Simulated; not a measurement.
# Fe2Sb2, r2SCAN +U: a self-consistent calculation at fixed positions

Program: an electronic-structure code (development build), plane waves with its own PAW datasets. The cell is a known structure type with other elements put in, at an estimated volume. It was generated, and needn't be a real material.

## Input

Lengths are in Å, energies in eV and positions fractional. Keys for the starting density, mixing and convergence are left out.

```yaml
crystal:
  lattice:
    - [5.46568223, 2.73284112, 2.73284112]
    - [2.73284112, 5.46568223, 2.73284112]
    - [2.73284112, 2.73284112, 5.46568223]
  atoms:
    - { symbol: Fe, position: [0.0, 0.0, 0.0], spin: 5.0 }
    - { symbol: Fe, position: [0.5, 0.5, 0.5], spin: 5.0 }
    - { symbol: Sb, position: [0.25, 0.25, 0.25] }
    - { symbol: Sb, position: [0.75, 0.75, 0.75] }
kpoints:
  mp_grid: { grid: [6, 6, 6], shift: [0.5, 0.5, 0.5] }
magnetization:
  spin_polarized: true
scf:
  occupations: { method: fermi_dirac }
hamiltonian:
  pseudopotentials: { kind: paw }
  xc: r2scan
  hubbard:
    projectors: all-electron-ortho-atomic
    sites: [{ species: Fe, l: d, u_eff: 5.06 }]
basis:
  ecutwfc: 500
```

## Result

- Free energy: -21965.0561 eV per cell, -5491.2640 eV per atom (its zero depends on the PAW datasets)
- Energy extrapolated to zero smearing: -21965.0374 eV per cell
- Valence electrons: 62
- k-points at the start of the run: 108 (the crystal's symmetry wasn't imposed)
- Spin: collinear
- Total spin moment of the cell: about 6.3 μB

Electrons near each atom are the smooth valence density's integral over a sphere (radii in Å: Fe 1.40, Sb 1.40). The spheres may overlap, only waves up to 11 Å⁻¹ are summed, and the values aren't ionic charges. The spin moments are the program's own, from other spheres that don't overlap.

| Atom | Electrons | Spin moment, μB |
|---|---|---|
| Fe 1 | 15.29 | 3.38 |
| Fe 2 | 15.29 | 3.38 |
| Sb 3 | 13.28 | -0.17 |
| Sb 4 | 13.28 | -0.17 |

Long-wave Fourier components of the smooth valence density, as its integral over the cell times exp(-iG·r), in electrons:

| h k l | d, Å | Re | Im |
|---|---|---|---|
| 1 0 0 | 3.296 | -0.04 | 0.00 |
| 0 1 0 | 3.296 | 0.04 | 0.00 |
| 2 2 2 | 3.156 | 4.81 | 0.00 |
| 1 1 0 | 3.156 | 4.78 | 0.00 |
| 0 1 1 | 3.156 | 4.79 | 0.00 |
| 1 0 1 | 3.156 | 4.79 | 0.00 |
| 1 2 1 | 2.733 | 37.8 | 0.00 |
| 2 1 1 | 2.733 | 37.8 | 0.00 |
| 1 1 2 | 2.733 | 37.7 | 0.00 |
| 1 2 2 | 2.508 | 0.02 | 0.00 |
| 2 1 2 | 2.508 | -0.02 | 0.00 |
| 3 2 2 | 2.104 | -0.16 | 0.00 |
| 2 3 2 | 2.104 | 0.16 | 0.00 |
| 3 3 2 | 1.932 | 27.5 | 0.00 |

This state isn't known to be the ground state.
